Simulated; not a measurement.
# B8Y3C3, r2SCAN: a self-consistent calculation at fixed positions

Program: an electronic-structure code (development build), plane waves with its own PAW datasets. The cell is a known structure type with other elements put in, then strained and with its atoms displaced. It was generated, and needn't be a real material.

## Input

Lengths are in Å, energies in eV and positions fractional. Keys for the starting density, mixing and convergence are left out.

```yaml
crystal:
  lattice:
    - [-0.030579, 3.332854, -0.035888]
    - [3.467992, -0.030579, 0.02924]
    - [1.613366, 1.780427, -12.335564]
  atoms:
    - { symbol: B, position: [0.107855, 0.572024, 0.79256] }
    - { symbol: B, position: [0.580437, 0.085194, 0.8078] }
    - { symbol: B, position: [0.921668, 0.333182, 0.208853] }
    - { symbol: B, position: [0.430374, 0.907195, 0.198267] }
    - { symbol: B, position: [0.181189, 0.159346, 0.707942] }
    - { symbol: B, position: [0.799126, 0.837397, 0.296013] }
    - { symbol: B, position: [0.576701, 0.561164, 0.896391] }
    - { symbol: B, position: [0.417706, 0.414183, 0.108438] }
    - { symbol: "Y", position: [0.010847, 0.931312, 0.020767] }
    - { symbol: C, position: [0.199438, 0.253395, 0.60037] }
    - { symbol: C, position: [0.803662, 0.79334, 0.408645] }
    - { symbol: C, position: [0.549409, 0.49045, 0.00581] }
    - { symbol: "Y", position: [0.324041, 0.31798, 0.405493] }
    - { symbol: "Y", position: [0.737288, 0.760054, 0.590536] }
kpoints:
  mp_grid: { grid: [6, 5, 2], shift: [0.0, 0.5, 0.0] }
magnetization:
  spin_polarized: false
scf:
  occupations: { method: fermi_dirac, width: 0.1164 }
  lower_state_search: "off"
hamiltonian:
  pseudopotentials: { kind: paw }
  xc: r2scan
basis:
  ecutwfc: 500
```

## Result

- Free energy: -13583.4818 eV per cell, -970.2487 eV per atom (its zero depends on the PAW datasets)
- Energy extrapolated to zero smearing: -13583.4099 eV per cell
- Valence electrons: 69
- k-points at the start of the run: 32
- Spin: not polarised

Electrons near each atom are the smooth valence density's integral over a sphere (radii in Å: B 1.15, Y 1.40, C 1.06). The spheres may overlap, only waves up to 11 Å⁻¹ are summed, and the values aren't ionic charges.

| Atom | Electrons |
|---|---|
| B 1 | 2.59 |
| B 2 | 2.57 |
| B 3 | 2.69 |
| B 4 | 2.73 |
| B 5 | 3.67 |
| B 6 | 3.55 |
| B 7 | 3.55 |
| B 8 | 3.85 |
| Y 9 | 9.22 |
| C 10 | 4.33 |
| C 11 | 4.30 |
| C 12 | 4.90 |
| Y 13 | 9.25 |
| Y 14 | 9.28 |

Long-wave Fourier components of the smooth valence density, as its integral over the cell times exp(-iG·r), in electrons:

| h k l | d, Å | Re | Im |
|---|---|---|---|
| 0 0 1 | 12.329 | -3.32 | -1.63 |
| 0 0 2 | 6.164 | 10.9 | -2.31 |
| 0 0 3 | 4.110 | 8.74 | -2.96 |
| 0 1 0 | 3.441 | 0.51 | 2.02 |
| 0 1 1 | 3.426 | -0.19 | 1.43 |
| 1 0 1 | 3.311 | 0.58 | 0.39 |
| 1 0 0 | 3.293 | 0.01 | 0.92 |
| 0 1 -1 | 3.214 | 2.64 | 1.39 |
| 0 1 2 | 3.176 | 2.61 | 0.09 |
| 1 0 2 | 3.111 | 2.76 | -1.99 |
| 0 0 4 | 3.082 | -3.42 | -3.04 |
| 1 0 -1 | 3.066 | 2.28 | -0.95 |
| 0 1 -2 | 2.859 | -2.94 | 5.73 |
| 0 1 3 | 2.814 | -3.21 | 1.98 |

This state isn't known to be the ground state.
